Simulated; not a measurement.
# Mg2S2, PBE: a self-consistent calculation at fixed positions

Program: an electronic-structure code (development build), plane waves with its own PAW datasets. The cell is strained, with displaced atoms. It was generated, and needn't be a real material.

## Input

Lengths are in Å, energies in eV and positions fractional. Keys for the starting density, mixing and convergence are left out.

```yaml
crystal:
  lattice:
    - [-2.609331, 5.267236, 2.589778]
    - [2.614903, -0.01518, 2.625711]
    - [2.597137, 2.626228, 0.002586]
  atoms:
    - { symbol: Mg, position: [0.994328, 0.012847, 0.995625] }
    - { symbol: Mg, position: [0.503563, 0.475534, 0.003767] }
    - { symbol: S, position: [0.260044, 0.758602, 0.505273] }
    - { symbol: S, position: [0.746461, 0.251189, 0.505113] }
kpoints:
  mp_grid: { grid: [3, 6, 6], shift: [0.0, 0.0, 0.5] }
magnetization:
  spin_polarized: false
scf:
  occupations: { method: fermi_dirac }
  lower_state_search: "off"
hamiltonian:
  pseudopotentials: { kind: paw }
  xc: pbe
basis:
  ecutwfc: 420
```

## Result

- Free energy: -5657.4441 eV per cell, -1414.3610 eV per atom (its zero depends on the PAW datasets)
- Energy extrapolated to zero smearing: -5657.4441 eV per cell
- Valence electrons: 32
- k-points at the start of the run: 54
- Spin: not polarised

Electrons near each atom are the smooth valence density's integral over a sphere (radii in Å: Mg 1.40, S 1.32). The spheres may overlap, only waves up to 11 Å⁻¹ are summed, and the values aren't ionic charges.

| Atom | Electrons |
|---|---|
| Mg 1 | 8.92 |
| Mg 2 | 9.02 |
| S 3 | 5.45 |
| S 4 | 5.47 |

Long-wave Fourier components of the smooth valence density, as its integral over the cell times exp(-iG·r), in electrons:

| h k l | d, Å | Re | Im |
|---|---|---|---|
| 1 0 0 | 6.029 | -0.44 | 0.50 |
| 1 0 1 | 3.169 | 0.24 | 0.77 |
| 0 1 0 | 3.168 | 0.19 | -1.70 |
| 0 1 1 | 3.146 | -0.10 | -1.31 |
| 1 -1 0 | 3.042 | 8.49 | -0.49 |
| 1 1 1 | 3.019 | 8.67 | 1.13 |
| 0 0 1 | 3.015 | 8.69 | 0.21 |
| 2 0 0 | 3.015 | 8.69 | 0.42 |
| 2 0 1 | 2.634 | 17.3 | -0.09 |
| 1 1 0 | 2.615 | 17.2 | 0.37 |
| 1 -1 -1 | 2.604 | 17.1 | -0.25 |
| 2 -1 0 | 2.415 | 0.25 | 2.24 |
| 2 1 1 | 2.402 | 0.37 | -0.48 |
| 1 0 -1 | 2.387 | 0.13 | 0.04 |

This state isn't known to be the ground state.
